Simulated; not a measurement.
# Dy4Ge4Al2, PBE: a self-consistent calculation at fixed positions

Program: an electronic-structure code (development build), plane waves with its own PAW datasets. The cell matches entry 2208444 of the Crystallography Open Database, at 0.984 times its volume per atom.

## Input

Lengths are in Å, energies in eV and positions fractional. Keys for the starting density, mixing and convergence are left out.

```yaml
crystal:
  lattice:
    - [6.981735, 0.0, 0.0]
    - [0.0, 6.981735, 0.0]
    - [0.0, 0.0, 4.268218]
  atoms:
    - { symbol: Dy, position: [0.17662, 0.67662, 0.5] }
    - { symbol: Dy, position: [0.32338, 0.17662, 0.5] }
    - { symbol: Dy, position: [0.82338, 0.32338, 0.5] }
    - { symbol: Dy, position: [0.67662, 0.82338, 0.5] }
    - { symbol: Ge, position: [0.6275, 0.1275, 0.0] }
    - { symbol: Ge, position: [0.8725, 0.6275, 0.0] }
    - { symbol: Ge, position: [0.3725, 0.8725, 0.0] }
    - { symbol: Ge, position: [0.1275, 0.3725, 0.0] }
    - { symbol: Al, position: [0.0, 0.0, 0.0] }
    - { symbol: Al, position: [0.5, 0.5, 0.0] }
kpoints:
  mp_grid: { grid: [3, 3, 4], shift: [0.5, 0.5, 0.0] }
magnetization:
  spin_polarized: false
scf:
  occupations: { method: fermi_dirac }
  lower_state_search: "off"
hamiltonian:
  pseudopotentials: { kind: paw }
  xc: pbe
basis:
  ecutwfc: 420
```

## Result

- Free energy: -60669.1248 eV per cell, -6066.9125 eV per atom (its zero depends on the PAW datasets)
- Energy extrapolated to zero smearing: -60667.6305 eV per cell
- Valence electrons: 142
- k-points at the start of the run: 9
- Spin: not polarised

Electrons near each atom are the smooth valence density's integral over a sphere (radii in Å: Dy 1.40, Ge 1.40, Al 1.40). The spheres may overlap, only waves up to 11 Å⁻¹ are summed, and the values aren't ionic charges.

| Atom | Electrons |
|---|---|
| Dy 1 | 17.98 |
| Dy 2 | 17.98 |
| Dy 3 | 17.98 |
| Dy 4 | 17.98 |
| Ge 5 | 13.19 |
| Ge 6 | 13.19 |
| Ge 7 | 13.19 |
| Ge 8 | 13.19 |
| Al 9 | 1.93 |
| Al 10 | 1.93 |

Long-wave Fourier components of the smooth valence density, as the integral over the cell of the density times exp(-iG·r), in electrons:

| h k l | d, Å | Re | Im |
|---|---|---|---|
| 1 1 0 | 4.937 | -32.9 | 0.00 |
| 1 -1 0 | 4.937 | -32.9 | 0.00 |
| 0 0 1 | 4.268 | -13.7 | 0.00 |
| 0 2 0 | 3.491 | -33.4 | 0.00 |
| 2 0 0 | 3.491 | -33.4 | 0.00 |
| 1 1 1 | 3.229 | -7.71 | 0.00 |
| 1 1 -1 | 3.229 | -7.71 | 0.00 |
| 1 -1 1 | 3.229 | -7.71 | 0.00 |
| 1 -1 -1 | 3.229 | -7.71 | 0.00 |
| 1 2 0 | 3.122 | -8.48 | 0.00 |
| 1 -2 0 | 3.122 | 8.48 | 0.00 |
| 2 1 0 | 3.122 | 8.48 | 0.00 |
| 2 -1 0 | 3.122 | -8.48 | 0.00 |
| 0 2 1 | 2.702 | 27.5 | 0.00 |

This state isn't known to be the ground state. Spin polarisation was switched off, and a magnetic state may lie much lower.
